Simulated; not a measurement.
# Rh4C8Ce4, PBE: a self-consistent calculation at fixed positions

Program: an electronic-structure code (development build), plane waves with its own PAW datasets. The cell is strained, with displaced atoms. It was generated, and needn't be a real material.

## Input

Lengths are in Å, energies in eV and positions fractional. Keys for the starting density, mixing and convergence are left out.

```yaml
crystal:
  lattice:
    - [3.838008, -0.008441, -0.006079]
    - [-0.008441, 3.908267, 0.008757]
    - [-0.023639, 0.034052, 14.993336]
  atoms:
    - { symbol: Rh, position: [0.159716, 0.155191, 0.595862] }
    - { symbol: Rh, position: [0.852428, 0.141135, 0.343336] }
    - { symbol: Rh, position: [0.858408, 0.843642, 0.089819] }
    - { symbol: Rh, position: [0.147473, 0.854978, 0.840794] }
    - { symbol: C, position: [0.159176, 0.163488, 0.461947] }
    - { symbol: C, position: [0.835244, 0.149941, 0.210409] }
    - { symbol: C, position: [0.858491, 0.839008, 0.961375] }
    - { symbol: C, position: [0.160254, 0.846528, 0.714861] }
    - { symbol: C, position: [0.161879, 0.633174, 0.636739] }
    - { symbol: C, position: [0.348299, 0.158117, 0.387354] }
    - { symbol: C, position: [0.846759, 0.340848, 0.134424] }
    - { symbol: C, position: [0.650506, 0.848744, 0.883568] }
    - { symbol: Ce, position: [0.333648, 0.359077, 0.999678] }
    - { symbol: Ce, position: [0.645535, 0.336832, 0.751066] }
    - { symbol: Ce, position: [0.649381, 0.635465, 0.501755] }
    - { symbol: Ce, position: [0.358027, 0.654214, 0.24457] }
kpoints:
  mp_grid: { grid: [5, 5, 2], shift: [0.5, 0.5, 0.5] }
magnetization:
  spin_polarized: false
scf:
  occupations: { method: fermi_dirac }
  lower_state_search: "off"
hamiltonian:
  pseudopotentials: { kind: paw }
  xc: pbe
basis:
  ecutwfc: 420
```

## Result

- Free energy: -53925.5928 eV per cell, -3370.3495 eV per atom (its zero depends on the PAW datasets)
- Energy extrapolated to zero smearing: -53925.1939 eV per cell
- Valence electrons: 148
- k-points at the start of the run: 25
- Spin: not polarised

Electrons near each atom are the smooth valence density's integral over a sphere (radii in Å: Rh 1.40, C 1.06, Ce 1.40). The spheres may overlap, only waves up to 11 Å⁻¹ are summed, and the values aren't ionic charges.

| Atom | Electrons |
|---|---|
| Rh 1 | 16.87 |
| Rh 2 | 16.87 |
| Rh 3 | 16.91 |
| Rh 4 | 17.05 |
| C 5 | 4.34 |
| C 6 | 4.29 |
| C 7 | 4.27 |
| C 8 | 4.24 |
| C 9 | 4.17 |
| C 10 | 4.35 |
| C 11 | 4.28 |
| C 12 | 4.22 |
| Ce 13 | 9.38 |
| Ce 14 | 9.39 |
| Ce 15 | 9.36 |
| Ce 16 | 9.36 |

Long-wave Fourier components of the smooth valence density, as its integral over the cell times exp(-iG·r), in electrons:

| h k l | d, Å | Re | Im |
|---|---|---|---|
| 0 0 1 | 14.993 | 0.68 | 0.98 |
| 0 0 2 | 7.497 | -0.32 | -0.77 |
| 0 0 3 | 4.998 | 0.15 | -1.09 |
| 0 1 0 | 3.908 | 20.7 | -0.49 |
| 1 0 0 | 3.838 | 21.1 | -1.37 |
| 0 1 1 | 3.786 | -6.22 | 23.1 |
| 0 1 -1 | 3.778 | 6.69 | 22.8 |
| 0 0 4 | 3.748 | -13.4 | -24.1 |
| 1 0 -1 | 3.721 | -20.4 | 7.67 |
| 1 0 1 | 3.715 | 24.0 | 7.14 |
| 0 1 2 | 3.472 | -1.51 | 7.95 |
| 0 1 -2 | 3.459 | -1.29 | -7.56 |
| 1 0 -2 | 3.421 | 1.32 | 5.20 |
| 1 0 2 | 3.412 | -1.18 | -5.16 |

This state isn't known to be the ground state.
